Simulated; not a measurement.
# Cd2Au2S4Cs2, a composed functional: a self-consistent calculation at fixed positions

Program: an electronic-structure code (development build), plane waves with its own PAW datasets. The cell is strained, with displaced atoms. It was generated, and needn't be a real material.

## Input

Lengths are in Å, energies in eV and positions fractional. Keys for the starting density, mixing and convergence are left out.

```yaml
crystal:
  lattice:
    - [6.729403, 0.12812, 0.007308]
    - [3.227937, -6.914784, 0.120034]
    - [-0.006701, 0.099975, -6.052072]
  atoms:
    - { symbol: Cd, position: [0.72308, 0.979841, 0.474511] }
    - { symbol: Cd, position: [0.249876, 0.996079, 0.528497] }
    - { symbol: Au, position: [0.502349, 0.991938, 0.973871] }
    - { symbol: Au, position: [0.970663, 0.011378, 0.978858] }
    - { symbol: S, position: [0.606183, 0.779244, 0.740273] }
    - { symbol: S, position: [0.883637, 0.21038, 0.686456] }
    - { symbol: S, position: [0.342057, 0.257006, 0.292237] }
    - { symbol: S, position: [0.07845, 0.81273, 0.271289] }
    - { symbol: Cs, position: [0.299093, 0.471505, 0.768144] }
    - { symbol: Cs, position: [0.707125, 0.520931, 0.229921] }
kpoints:
  mp_grid: { grid: [3, 3, 3], shift: [0.0, 0.5, 0.0] }
magnetization:
  spin_polarized: false
scf:
  occupations: { method: gaussian, width: 0.1115 }
  lower_state_search: "off"
hamiltonian:
  pseudopotentials: { kind: paw }
  xc:
    exchange: { pbe: { weight: 1.0, kappa: 1.072, mu: 0.2274 } }
    correlation: pbesol
basis:
  ecutwfc: 420
```

## Result

- Free energy: -57945.0818 eV per cell, -5794.5082 eV per atom (its zero depends on the PAW datasets)
- Energy extrapolated to zero smearing: -57945.0818 eV per cell
- Valence electrons: 120
- k-points at the start of the run: 14
- Spin: not polarised

Electrons near each atom are the smooth valence density's integral over a sphere (radii in Å: Cd 1.40, Au 1.40, S 1.32, Cs 1.40). The spheres may overlap, only waves up to 11 Å⁻¹ are summed, and the values aren't ionic charges.

| Atom | Electrons |
|---|---|
| Cd 1 | 18.70 |
| Cd 2 | 18.71 |
| Au 3 | 18.14 |
| Au 4 | 18.00 |
| S 5 | 5.82 |
| S 6 | 5.44 |
| S 7 | 5.22 |
| S 8 | 5.43 |
| Cs 9 | 6.70 |
| Cs 10 | 6.70 |

Long-wave Fourier components of the smooth valence density, as its integral over the cell times exp(-iG·r), in electrons:

| h k l | d, Å | Re | Im |
|---|---|---|---|
| 0 1 0 | 6.972 | 60.9 | 1.64 |
| 1 0 0 | 6.152 | -5.52 | 2.97 |
| 0 0 1 | 6.050 | -4.72 | 5.05 |
| 1 1 0 | 5.968 | -2.82 | 0.55 |
| 0 1 -1 | 4.646 | -5.51 | -5.99 |
| 0 1 1 | 4.496 | -2.90 | 4.33 |
| 1 0 1 | 4.339 | 5.56 | 1.02 |
| 1 0 -1 | 4.288 | -2.90 | 5.14 |
| 1 1 -1 | 4.285 | -1.30 | 1.29 |
| 1 1 1 | 4.213 | 8.74 | 2.23 |
| 1 -1 0 | 3.895 | 5.33 | 5.31 |
| 1 2 0 | 3.756 | -3.41 | -2.18 |
| 0 2 0 | 3.486 | 50.6 | 6.48 |
| 2 1 0 | 3.363 | 16.8 | -0.59 |

This state isn't known to be the ground state.
